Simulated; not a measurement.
# InLuAu, a composed functional: a self-consistent calculation at fixed positions

Program: an electronic-structure code (development build), plane waves with its own PAW datasets. The cell is a known structure type with other elements put in, at an estimated volume. It was generated, and needn't be a real material.

## Input

Lengths are in Å, energies in eV and positions fractional. Keys for the starting density, mixing and convergence are left out.

```yaml
crystal:
  lattice:
    - [0.0, 3.307725, 3.307725]
    - [3.307725, 0.0, 3.307725]
    - [3.307725, 3.307725, 0.0]
  atoms:
    - { symbol: In, position: [0.0, 0.0, 0.0] }
    - { symbol: Lu, position: [0.5, 0.5, 0.5] }
    - { symbol: Au, position: [0.25, 0.25, 0.25] }
kpoints:
  mp_grid: { grid: [3, 3, 3], shift: [0, 0, 0] }
magnetization:
  spin_polarized: false
scf:
  occupations: { method: fermi_dirac }
hamiltonian:
  pseudopotentials: { kind: paw }
  xc:
    exchange: pbe
    correlation: pbe
    exx: [{ coeff: 0.383, omega: 0.677 }, { coeff: 0.114 }]
basis:
  ecutwfc: 420
```

## Result

The hybrid ran on the mesh above. Its free energy and density were then corrected to a 5×5×5 mesh, by adding the change that a PBE run showed between the two meshes.

- Free energy: -33488.6928 eV per cell, -11162.8976 eV per atom (its zero depends on the PAW datasets)
- Valence electrons: 57
- k-points at the start of the run: 4
- Spin: not polarised

Electrons near each atom are the smooth valence density's integral over a sphere (radii in Å: In 1.40, Lu 1.40, Au 1.40). The spheres may overlap, only waves up to 11 Å⁻¹ are summed, and the values aren't ionic charges.

| Atom | Electrons |
|---|---|
| In 1 | 11.54 |
| Lu 2 | 22.79 |
| Au 3 | 18.08 |

Long-wave Fourier components of the smooth valence density, as the integral over the cell of the density times exp(-iG·r), in electrons:

| h k l | d, Å | Re | Im |
|---|---|---|---|
| 0 1 0 | 3.819 | -10.2 | -14.0 |
| 1 0 0 | 3.819 | -10.2 | -14.0 |
| 1 1 1 | 3.819 | -10.2 | 14.0 |
| 0 0 1 | 3.819 | -10.2 | -14.0 |
| 0 1 1 | 3.308 | 13.5 | 0.00 |
| 1 0 1 | 3.308 | 13.5 | 0.00 |
| 1 1 0 | 3.308 | 13.5 | 0.00 |
| 0 1 -1 | 2.339 | 29.2 | 0.00 |
| 1 0 -1 | 2.339 | 29.2 | 0.00 |
| 1 1 2 | 2.339 | 29.2 | 0.00 |
| 1 2 1 | 2.339 | 29.2 | 0.00 |
| 1 -1 0 | 2.339 | 29.2 | 0.00 |
| 2 1 1 | 2.339 | 29.2 | 0.00 |
| 1 2 0 | 1.995 | -7.85 | 6.88 |

This state isn't known to be the ground state.
